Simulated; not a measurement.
# Te2Sm2, PBE: a self-consistent calculation at fixed positions

Program: an electronic-structure code (development build), plane waves with its own PAW datasets. The cell matches entry 1541234 of the Crystallography Open Database, at 1.034 times its volume per atom.

## Input

Lengths are in Å, energies in eV and positions fractional. Keys for the starting density, mixing and convergence are left out.

```yaml
crystal:
  lattice:
    - [3.3271443, 6.65428859, 3.3271443]
    - [3.3271443, 0.0, 3.3271443]
    - [-3.3271443, 0.0, 3.3271443]
  atoms:
    - { symbol: Te, position: [0.0, 0.5, 0.5] }
    - { symbol: Te, position: [0.5, 0.5, 0.0] }
    - { symbol: Sm, position: [0.0, 0.0, 0.0] }
    - { symbol: Sm, position: [0.5, 0.0, 0.5] }
kpoints:
  mp_grid: { grid: [3, 5, 4], shift: [0.0, 0.5, 0.0] }
magnetization:
  spin_polarized: true
scf:
  occupations: { method: fermi_dirac, width: 0.0363 }
hamiltonian:
  pseudopotentials: { kind: paw }
  xc: pbe
basis:
  ecutwfc: 420
```

## Result

- Free energy: -30455.4984 eV per cell, -7613.8746 eV per atom (its zero depends on the PAW datasets)
- Energy extrapolated to zero smearing: -30455.4424 eV per cell
- Valence electrons: 64
- k-points at the start of the run: 24
- Spin: collinear
- Total spin moment of the cell: about 12.0 μB

Electrons near each atom are the smooth valence density's integral over a sphere (radii in Å: Te 1.40, Sm 1.40). The spheres may overlap, only waves up to 11 Å⁻¹ are summed, and the values aren't ionic charges. The spin moments are the program's own, from other spheres that don't overlap.

| Atom | Electrons | Spin moment, μB |
|---|---|---|
| Te 1 | 14.20 | -0.06 |
| Te 2 | 14.20 | -0.06 |
| Sm 3 | 13.70 | 5.82 |
| Sm 4 | 13.70 | 5.82 |

Long-wave Fourier components of the smooth valence density, as its integral over the cell times exp(-iG·r), in electrons:

| h k l | d, Å | Re | Im |
|---|---|---|---|
| 0 1 0 | 3.842 | -1.44 | 0.00 |
| 1 0 1 | 3.842 | -1.43 | 0.00 |
| 1 0 -1 | 3.842 | -1.43 | 0.00 |
| 2 1 0 | 3.842 | -1.44 | 0.00 |
| 1 1 1 | 3.327 | 39.7 | 0.00 |
| 1 1 -1 | 3.327 | 39.7 | 0.00 |
| 2 0 0 | 3.327 | 39.7 | 0.00 |
| 0 0 2 | 2.353 | 28.1 | 0.00 |
| 2 2 0 | 2.353 | 28.1 | 0.00 |
| 1 -1 1 | 2.353 | 28.1 | 0.00 |
| 1 -1 -1 | 2.353 | 28.1 | 0.00 |
| 3 1 1 | 2.353 | 28.0 | 0.00 |
| 3 1 -1 | 2.353 | 28.0 | 0.00 |
| 1 2 1 | 2.006 | -1.25 | 0.00 |

This state isn't known to be the ground state. An open f shell has many self-consistent states, and a run often ends in a higher one.
